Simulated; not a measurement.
# O4Cl2Cd2Bi2, r2SCAN: a self-consistent calculation at fixed positions

Program: an electronic-structure code (development build), plane waves with its own PAW datasets. The cell matches entry 2012362 of the Crystallography Open Database, at 1.015 times its volume per atom.

## Input

Lengths are in Å, energies in eV and positions fractional. Keys for the starting density, mixing and convergence are left out.

```yaml
crystal:
  lattice:
    - [7.625035, 0.0, 0.0]
    - [0.0, 4.160014, 0.0]
    - [-1.217003, 0.0, 5.966275]
  atoms:
    - { symbol: O, position: [0.864, 0.25, 0.513] }
    - { symbol: O, position: [0.136, 0.75, 0.487] }
    - { symbol: O, position: [0.4, 0.25, 0.555] }
    - { symbol: O, position: [0.6, 0.75, 0.445] }
    - { symbol: Cl, position: [0.8182, 0.75, 0.036] }
    - { symbol: Cl, position: [0.1818, 0.25, 0.964] }
    - { symbol: Cd, position: [0.9092, 0.75, 0.6637] }
    - { symbol: Cd, position: [0.0908, 0.25, 0.3363] }
    - { symbol: Bi, position: [0.5954, 0.25, 0.3101] }
    - { symbol: Bi, position: [0.4046, 0.75, 0.6899] }
kpoints:
  mp_grid: { grid: [3, 4, 3], shift: [0.0, 0.0, 0.0] }
magnetization:
  spin_polarized: false
scf:
  occupations: { method: methfessel_paxton, width: 0.227 }
  lower_state_search: "off"
hamiltonian:
  pseudopotentials: { kind: paw }
  xc: r2scan
basis:
  ecutwfc: 500
```

## Result

- Free energy: -45803.0396 eV per cell, -4580.3040 eV per atom (its zero depends on the PAW datasets)
- Energy extrapolated to zero smearing: -45803.0396 eV per cell
- Valence electrons: 108
- k-points at the start of the run: 15
- Spin: not polarised

Electrons near each atom are the smooth valence density's integral over a sphere (radii in Å: O 0.95, Cl 1.28, Cd 1.40, Bi 1.40). The spheres may overlap, only waves up to 11 Å⁻¹ are summed, and the values aren't ionic charges.

| Atom | Electrons |
|---|---|
| O 1 | 5.67 |
| O 2 | 5.67 |
| O 3 | 5.69 |
| O 4 | 5.69 |
| Cl 5 | 6.23 |
| Cl 6 | 6.23 |
| Cd 7 | 18.67 |
| Cd 8 | 18.67 |
| Bi 9 | 12.71 |
| Bi 10 | 12.71 |

Long-wave Fourier components of the smooth valence density, as the integral over the cell of the density times exp(-iG·r), in electrons:

| h k l | d, Å | Re | Im |
|---|---|---|---|
| 1 0 0 | 7.471 | 13.0 | 0.00 |
| 0 0 1 | 5.966 | -37.6 | 0.00 |
| 1 0 -1 | 5.196 | -2.22 | 0.00 |
| 1 0 1 | 4.265 | -2.98 | 0.00 |
| 2 0 0 | 3.736 | 15.3 | 0.00 |
| 1 1 0 | 3.635 | -12.1 | 0.00 |
| 1 -1 0 | 3.635 | 12.1 | 0.00 |
| 2 0 -1 | 3.496 | 25.4 | 0.00 |
| 0 1 1 | 3.412 | -35.4 | 0.00 |
| 0 1 -1 | 3.412 | 35.4 | 0.00 |
| 1 1 -1 | 3.247 | 4.23 | 0.00 |
| 1 -1 -1 | 3.247 | -4.23 | 0.00 |
| 1 0 -2 | 2.983 | -5.56 | 0.00 |
| 0 0 2 | 2.983 | -1.80 | 0.00 |

This state isn't known to be the ground state.
